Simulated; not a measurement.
# S, a composed functional: a self-consistent calculation at fixed positions

Program: an electronic-structure code (development build), plane waves with its own PAW datasets. The system is an isolated atom, molecule or cluster in a periodic box.

## Input

Lengths are in Å, energies in eV and positions fractional. Keys for the starting density, mixing and convergence are left out.

```yaml
crystal:
  lattice:
    - [10.854981, 0.0, 0.0]
    - [0.0, 9.519868, 0.0]
    - [0.0, 0.0, 9.14805]
  atoms:
    - { symbol: S, position: [0.823337, 0.030329, 0.88162] }
kpoints:
  mp_grid: { grid: [1, 1, 1], shift: [0.0, 0.0, 0.0] }
magnetization:
  spin_polarized: false
scf:
  occupations: { method: fermi_dirac }
  lower_state_search: "off"
hamiltonian:
  pseudopotentials: { kind: paw }
  xc: { exchange: r2scan, correlation: pbesol }
basis:
  ecutwfc: 500
```

## Result

- Free energy: -904.2250 eV per cell, -904.2250 eV per atom (its zero depends on the PAW datasets)
- Energy extrapolated to zero smearing: -904.0341 eV per cell
- Valence electrons: 6
- k-points at the start of the run: 1
- Spin: not polarised

Electrons near each atom are the smooth valence density's integral over a sphere (radii in Å: S 1.32). The spheres may overlap, only waves up to 11 Å⁻¹ are summed, and the values aren't ionic charges.

| Atom | Electrons |
|---|---|
| S 1 | 4.71 |

Long-wave Fourier components of the smooth valence density, as its integral over the cell times exp(-iG·r), in electrons:

| h k l | d, Å | Re | Im |
|---|---|---|---|
| 1 0 0 | 10.855 | 2.49 | 5.01 |
| 0 1 0 | 9.520 | 5.38 | -1.04 |
| 0 0 1 | 9.148 | 4.00 | 3.68 |
| 1 1 0 | 7.157 | 3.10 | 4.07 |
| 1 -1 0 | 7.157 | 1.37 | 4.93 |
| 1 0 1 | 6.995 | -1.42 | 4.87 |
| 1 0 -1 | 6.995 | 4.74 | 1.82 |
| 0 1 1 | 6.596 | 4.23 | 2.61 |
| 0 1 -1 | 6.596 | 2.96 | -4.00 |
| 1 1 1 | 5.637 | -0.43 | 4.63 |
| 1 1 -1 | 5.637 | 4.57 | 0.81 |
| 1 -1 1 | 5.637 | -2.12 | 4.13 |
| 1 -1 -1 | 5.637 | 3.94 | 2.46 |
| 2 0 0 | 5.428 | -2.75 | 3.63 |

This state isn't known to be the ground state.
